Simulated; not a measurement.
# GeO4Ca2, PBE: a self-consistent calculation at fixed positions

Program: an electronic-structure code (development build), plane waves with its own PAW datasets. The cell matches entry 1527982 of the Crystallography Open Database, at 1.019 times its volume per atom.

## Input

Lengths are in Å, energies in eV and positions fractional. Keys for the starting density, mixing and convergence are left out.

```yaml
crystal:
  lattice:
    - [0.0, 3.723001, 0.0]
    - [3.723001, 0.0, 0.0]
    - [1.8615, 1.8615, -5.976926]
  atoms:
    - { symbol: Ge, position: [0.0, 0.0, 0.0] }
    - { symbol: O, position: [0.162, 0.162, 0.676] }
    - { symbol: O, position: [0.838, 0.838, 0.324] }
    - { symbol: O, position: [0.0, 0.5, 0.0] }
    - { symbol: O, position: [0.5, 0.0, 0.0] }
    - { symbol: Ca, position: [0.353, 0.353, 0.294] }
    - { symbol: Ca, position: [0.647, 0.647, 0.706] }
kpoints:
  mp_grid: { grid: [5, 5, 3], shift: [0.5, 0.5, 0.0] }
magnetization:
  spin_polarized: false
scf:
  occupations: { method: fermi_dirac }
  lower_state_search: "off"
hamiltonian:
  pseudopotentials: { kind: paw }
  xc: pbe
total_charge: 2
basis:
  ecutwfc: 420
```

## Result

- Free energy: -10221.9438 eV per cell, -1460.2777 eV per atom (its zero depends on the PAW datasets)
- Energy extrapolated to zero smearing: -10221.8308 eV per cell
- Valence electrons: 56
- k-points at the start of the run: 24
- Spin: not polarised

Electrons near each atom are the smooth valence density's integral over a sphere (radii in Å: Ge 1.40, O 0.95, Ca 1.40). The spheres may overlap, only waves up to 11 Å⁻¹ are summed, and the values aren't ionic charges.

| Atom | Electrons |
|---|---|
| Ge 1 | 14.47 |
| O 2 | 5.48 |
| O 3 | 5.48 |
| O 4 | 5.65 |
| O 5 | 5.65 |
| Ca 6 | 8.38 |
| Ca 7 | 8.38 |

Long-wave Fourier components of the smooth valence density, as its integral over the cell times exp(-iG·r), in electrons:

| h k l | d, Å | Re | Im |
|---|---|---|---|
| 0 0 1 | 5.977 | 13.9 | 0.00 |
| 0 1 0 | 3.555 | 7.67 | 0.00 |
| 0 1 1 | 3.555 | 7.67 | 0.00 |
| 1 0 0 | 3.555 | 7.67 | 0.00 |
| 1 0 1 | 3.555 | 7.67 | 0.00 |
| 0 0 2 | 2.989 | 3.46 | 0.00 |
| 0 1 2 | 2.720 | 10.4 | 0.00 |
| 0 1 -1 | 2.720 | 10.4 | 0.00 |
| 1 0 2 | 2.720 | 10.4 | 0.00 |
| 1 0 -1 | 2.720 | 10.4 | 0.00 |
| 1 1 1 | 2.633 | 18.8 | 0.00 |
| 1 -1 0 | 2.633 | 18.8 | 0.00 |
| 1 1 0 | 2.409 | -4.95 | 0.00 |
| 1 1 2 | 2.409 | -4.95 | 0.00 |

This state isn't known to be the ground state.
